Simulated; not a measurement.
# Si8Re4, a composed functional: a self-consistent calculation at fixed positions

Program: an electronic-structure code (development build), plane waves with its own PAW datasets. The cell is a slab in vacuum. It was generated, and needn't be a real material.

## Input

Lengths are in Å, energies in eV and positions fractional. Keys for the starting density, mixing and convergence are left out.

```yaml
crystal:
  lattice:
    - [4.423246, 0.0, 0.0]
    - [1.093924, 2.856497, 0.0]
    - [0.0, 0.0, 27.17768185]
  atoms:
    - { symbol: Si, position: [0.595342, 0.280226, 0.38405864] }
    - { symbol: Si, position: [0.909128, 0.088408, 0.48608128] }
    - { symbol: Si, position: [0.195736, 0.868539, 0.58938902] }
    - { symbol: Si, position: [0.501487, 0.803613, 0.68724338] }
    - { symbol: Si, position: [0.692661, 0.711461, 0.31275662] }
    - { symbol: Si, position: [0.998134, 0.469899, 0.41596431] }
    - { symbol: Si, position: [0.366718, 0.23284, 0.52413149] }
    - { symbol: Si, position: [0.584988, 0.198887, 0.6270454] }
    - { symbol: Re, position: [0.124455, 0.938369, 0.34949831] }
    - { symbol: Re, position: [0.454072, 0.697648, 0.44216539] }
    - { symbol: Re, position: [0.705074, 0.63356, 0.55466547] }
    - { symbol: Re, position: [0.058512, 0.509225, 0.65201956] }
kpoints:
  mp_grid: { grid: [4, 6, 1], shift: [0.0, 0.0, 0.0] }
magnetization:
  spin_polarized: false
scf:
  occupations: { method: fermi_dirac }
  lower_state_search: "off"
hamiltonian:
  pseudopotentials: { kind: paw }
  xc: { exchange: { b88: 0.74, slater: 0.26 }, correlation: pbesol }
efield:
  axis: 3
  dipole_correction: true
basis:
  ecutwfc: 420
```

## Result

- Free energy: -48311.1870 eV per cell, -4025.9323 eV per atom (its zero depends on the PAW datasets)
- Energy extrapolated to zero smearing: -48311.1265 eV per cell
- Valence electrons: 92
- k-points at the start of the run: 14
- Spin: not polarised

Electrons near each atom are the smooth valence density's integral over a sphere (radii in Å: Si 1.40, Re 1.40). The spheres may overlap, only waves up to 11 Å⁻¹ are summed, and the values aren't ionic charges.

| Atom | Electrons |
|---|---|
| Si 1 | 5.16 |
| Si 2 | 4.07 |
| Si 3 | 4.66 |
| Si 4 | 3.76 |
| Si 5 | 3.47 |
| Si 6 | 4.64 |
| Si 7 | 4.65 |
| Si 8 | 4.66 |
| Re 9 | 14.12 |
| Re 10 | 14.58 |
| Re 11 | 14.58 |
| Re 12 | 14.28 |

Long-wave Fourier components of the smooth valence density, as the integral over the cell of the density times exp(-iG·r), in electrons:

| h k l | d, Å | Re | Im |
|---|---|---|---|
| 0 0 1 | 27.178 | -68.5 | 0.36 |
| 0 0 2 | 13.589 | 18.4 | -0.06 |
| 0 0 3 | 9.059 | 18.1 | -0.69 |
| 0 0 4 | 6.794 | -21.1 | 0.97 |
| 0 0 5 | 5.436 | 3.70 | -0.15 |
| 0 0 6 | 4.530 | 8.56 | -1.38 |
| 1 0 0 | 4.131 | 1.22 | -2.46 |
| 1 0 1 | 4.084 | -1.35 | 1.80 |
| 1 0 -1 | 4.084 | 7.57 | -2.78 |
| 1 0 2 | 3.952 | -4.12 | 2.71 |
| 1 0 -2 | 3.952 | -20.4 | 11.1 |
| 0 0 7 | 3.882 | -3.44 | 2.61 |
| 1 0 3 | 3.758 | 7.71 | -6.17 |
| 1 0 -3 | 3.758 | 27.3 | -16.1 |

This state isn't known to be the ground state.
